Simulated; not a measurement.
# I2CH2SnB2Er, a composed functional: a self-consistent calculation at fixed positions

Program: an electronic-structure code (development build), plane waves with its own PAW datasets. The cell is a stack of two films. It was generated, and needn't be a real material.

## Input

Lengths are in Å, energies in eV and positions fractional. Keys for the starting density, mixing and convergence are left out.

```yaml
crystal:
  lattice:
    - [4.287598, 0.008185, 0.038315]
    - [-1.943263, 3.805639, -0.028103]
    - [0.092503, -0.02898, 10.349164]
  atoms:
    - { symbol: I, position: [0.34755, 0.177455, 0.259607] }
    - { symbol: I, position: [0.83926, 0.704363, 0.540068] }
    - { symbol: C, position: [0.116589, 0.972253, 0.082768] }
    - { symbol: H, position: [0.847106, 0.921646, 0.082033] }
    - { symbol: H, position: [0.088997, 0.7067, 0.087025] }
    - { symbol: Sn, position: [0.300283, 0.193853, 0.799261] }
    - { symbol: B, position: [0.965397, 0.512736, 0.873315] }
    - { symbol: B, position: [0.635865, 0.862297, 0.72229] }
    - { symbol: Er, position: [0.621287, 0.829547, 0.971077] }
kpoints:
  mp_grid: { grid: [5, 5, 2], shift: [0.0, 0.0, 0.0] }
magnetization:
  spin_polarized: false
scf:
  occupations: { method: fermi_dirac, width: 0.0956 }
  lower_state_search: "off"
hamiltonian:
  pseudopotentials: { kind: paw }
  xc:
    exchange: { pbe: { weight: 1.0, kappa: 1.095, mu: 0.1239 } }
    correlation: lyp
basis:
  ecutwfc: 420
```

## Result

- Free energy: -33304.8225 eV per cell, -3700.5358 eV per atom (its zero depends on the PAW datasets)
- Energy extrapolated to zero smearing: -33304.5962 eV per cell
- Valence electrons: 82
- k-points at the start of the run: 26
- Spin: not polarised

Electrons near each atom are the smooth valence density's integral over a sphere (radii in Å: I 1.40, C 1.06, H 0.66, Sn 1.40, B 1.15, Er 1.40). The spheres may overlap, only waves up to 11 Å⁻¹ are summed, and the values aren't ionic charges.

| Atom | Electrons |
|---|---|
| I 1 | 15.15 |
| I 2 | 15.09 |
| C 3 | 4.27 |
| H 4 | 1.14 |
| H 5 | 0.89 |
| Sn 6 | 12.29 |
| B 7 | 2.40 |
| B 8 | 2.43 |
| Er 9 | 20.56 |

Long-wave Fourier components of the smooth valence density, as its integral over the cell times exp(-iG·r), in electrons:

| h k l | d, Å | Re | Im |
|---|---|---|---|
| 0 0 1 | 10.348 | 14.5 | 6.22 |
| 0 0 2 | 5.174 | 6.99 | 5.47 |
| 1 0 0 | 3.822 | -11.8 | 2.70 |
| 0 1 0 | 3.809 | 16.0 | 9.36 |
| 1 -1 0 | 3.648 | 25.5 | -10.3 |
| 1 0 1 | 3.601 | -21.7 | -0.17 |
| 0 1 -1 | 3.581 | 20.8 | 5.45 |
| 1 0 -1 | 3.570 | -6.09 | -3.76 |
| 0 1 1 | 3.568 | 4.88 | -0.80 |
| 1 -1 1 | 3.460 | -8.34 | 21.7 |
| 0 0 3 | 3.449 | -0.34 | 17.5 |
| 1 -1 -1 | 3.421 | 6.59 | 17.1 |
| 1 0 2 | 3.094 | 10.2 | 20.9 |
| 0 1 -2 | 3.076 | -9.14 | 33.8 |

This state isn't known to be the ground state.
